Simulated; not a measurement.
# Sc3Au4, r2SCAN: a self-consistent calculation at fixed positions

Program: an electronic-structure code (development build), plane waves with its own PAW datasets. The cell is a crystal's, with a point defect. It was generated, and needn't be a real material.

## Input

Lengths are in Å, energies in eV and positions fractional. Keys for the starting density, mixing and convergence are left out.

```yaml
crystal:
  lattice:
    - [6.75199, 3.188183, -0.233212]
    - [-0.059697, 6.495761, -0.171112]
    - [-0.073828, -0.085556, 3.449264]
  atoms:
    - { symbol: Sc, position: [0.259526, 0.134966, 0.454501] }
    - { symbol: Sc, position: [0.259068, 0.624888, 0.445509] }
    - { symbol: Sc, position: [0.793489, 0.825578, 0.47448] }
    - { symbol: Au, position: [0.994912, 0.019232, 0.997905] }
    - { symbol: Au, position: [0.996712, 0.504624, 0.032598] }
    - { symbol: Au, position: [0.502917, 0.244035, 0.968433] }
    - { symbol: Au, position: [0.494528, 0.689233, 0.95271] }
kpoints:
  mp_grid: { grid: [3, 3, 5], shift: [0.0, 0.5, 0.0] }
magnetization:
  spin_polarized: false
scf:
  occupations: { method: methfessel_paxton, width: 0.021 }
  lower_state_search: "off"
hamiltonian:
  pseudopotentials: { kind: paw }
  xc: r2scan
basis:
  ecutwfc: 500
```

## Result

- Free energy: -59079.2453 eV per cell, -8439.8922 eV per atom (its zero depends on the PAW datasets)
- Energy extrapolated to zero smearing: -59079.2452 eV per cell
- Valence electrons: 109
- k-points at the start of the run: 23
- Spin: not polarised

Electrons near each atom are the smooth valence density's integral over a sphere (radii in Å: Sc 1.40, Au 1.40). The spheres may overlap, only waves up to 11 Å⁻¹ are summed, and the values aren't ionic charges.

| Atom | Electrons |
|---|---|
| Sc 1 | 9.46 |
| Sc 2 | 9.63 |
| Sc 3 | 9.51 |
| Au 4 | 17.87 |
| Au 5 | 18.00 |
| Au 6 | 17.88 |
| Au 7 | 17.91 |

Long-wave Fourier components of the smooth valence density, as its integral over the cell times exp(-iG·r), in electrons:

| h k l | d, Å | Re | Im |
|---|---|---|---|
| 1 0 0 | 6.776 | 1.48 | -9.25 |
| 0 1 0 | 5.898 | -1.96 | 5.04 |
| 1 1 0 | 5.808 | -0.70 | 6.77 |
| 1 -1 0 | 3.742 | 11.2 | 2.30 |
| 2 1 0 | 3.674 | -11.7 | -5.77 |
| 0 0 1 | 3.443 | 31.1 | -1.56 |
| 2 0 0 | 3.388 | 32.1 | 7.10 |
| 1 2 0 | 3.244 | 26.5 | 5.97 |
| 1 0 -1 | 3.126 | 2.34 | 14.9 |
| 1 1 -1 | 3.050 | 7.53 | -8.64 |
| 1 0 1 | 3.017 | -3.29 | -1.90 |
| 0 1 -1 | 3.010 | -6.34 | -8.47 |
| 0 2 0 | 2.949 | -1.48 | -19.5 |
| 0 1 1 | 2.938 | -5.70 | -5.79 |

This state isn't known to be the ground state.
